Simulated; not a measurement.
# Si4Ni4La2, r2SCAN: a self-consistent calculation at fixed positions

Program: an electronic-structure code (development build), plane waves with its own PAW datasets. The cell is a known structure type with other elements put in, at an estimated volume. It was generated, and needn't be a real material.

## Input

Lengths are in Å, energies in eV and positions fractional. Keys for the starting density, mixing and convergence are left out.

```yaml
crystal:
  lattice:
    - [0.0, 4.059074, 0.0]
    - [4.147829, 0.0, 0.0]
    - [2.073915, 2.029537, -10.300541]
  atoms:
    - { symbol: Si, position: [0.606, 0.356, 0.288] }
    - { symbol: Si, position: [0.394, 0.644, 0.712] }
    - { symbol: Ni, position: [0.9629, 0.7129, 0.5742] }
    - { symbol: Ni, position: [0.0371, 0.2871, 0.4258] }
    - { symbol: Ni, position: [0.4619, 0.2119, 0.5762] }
    - { symbol: Ni, position: [0.5381, 0.7881, 0.4238] }
    - { symbol: La, position: [0.165, 0.915, 0.17] }
    - { symbol: La, position: [0.835, 0.085, 0.83] }
    - { symbol: Si, position: [0.716, 0.466, 0.068] }
    - { symbol: Si, position: [0.284, 0.534, 0.932] }
kpoints:
  mp_grid: { grid: [5, 5, 2], shift: [0.0, 0.5, 0.5] }
magnetization:
  spin_polarized: false
scf:
  occupations: { method: fermi_dirac }
  lower_state_search: "off"
hamiltonian:
  pseudopotentials: { kind: paw }
  xc: r2scan
basis:
  ecutwfc: 500
```

## Result

- Free energy: -38470.9738 eV per cell, -3847.0974 eV per atom (its zero depends on the PAW datasets)
- Energy extrapolated to zero smearing: -38470.8221 eV per cell
- Valence electrons: 110
- k-points at the start of the run: 25
- Spin: not polarised

Electrons near each atom are the smooth valence density's integral over a sphere (radii in Å: Si 1.40, Ni 1.38, La 1.40). The spheres may overlap, only waves up to 11 Å⁻¹ are summed, and the values aren't ionic charges.

| Atom | Electrons |
|---|---|
| Si 1 | 3.58 |
| Si 2 | 3.58 |
| Ni 3 | 17.58 |
| Ni 4 | 17.58 |
| Ni 5 | 17.57 |
| Ni 6 | 17.57 |
| La 7 | 8.27 |
| La 8 | 8.27 |
| Si 9 | 3.66 |
| Si 10 | 3.66 |

Long-wave Fourier components of the smooth valence density, as its integral over the cell times exp(-iG·r), in electrons:

| h k l | d, Å | Re | Im |
|---|---|---|---|
| 0 0 1 | 10.300 | -48.0 | 0.00 |
| 0 0 2 | 5.150 | 28.8 | 0.00 |
| 0 1 0 | 4.066 | 4.24 | 0.00 |
| 0 1 1 | 4.066 | 4.24 | 0.00 |
| 1 0 0 | 3.982 | 2.21 | 0.00 |
| 1 0 1 | 3.982 | -2.21 | 0.00 |
| 0 1 2 | 3.550 | -0.37 | 0.00 |
| 0 1 -1 | 3.550 | -0.37 | 0.00 |
| 1 0 2 | 3.494 | -6.44 | 0.00 |
| 1 0 -1 | 3.494 | 6.44 | 0.00 |
| 0 0 3 | 3.433 | -15.7 | 0.00 |
| 0 1 -2 | 2.923 | -6.87 | 0.00 |
| 0 1 3 | 2.923 | -6.87 | 0.00 |
| 1 0 3 | 2.892 | -4.26 | 0.00 |

This state isn't known to be the ground state.
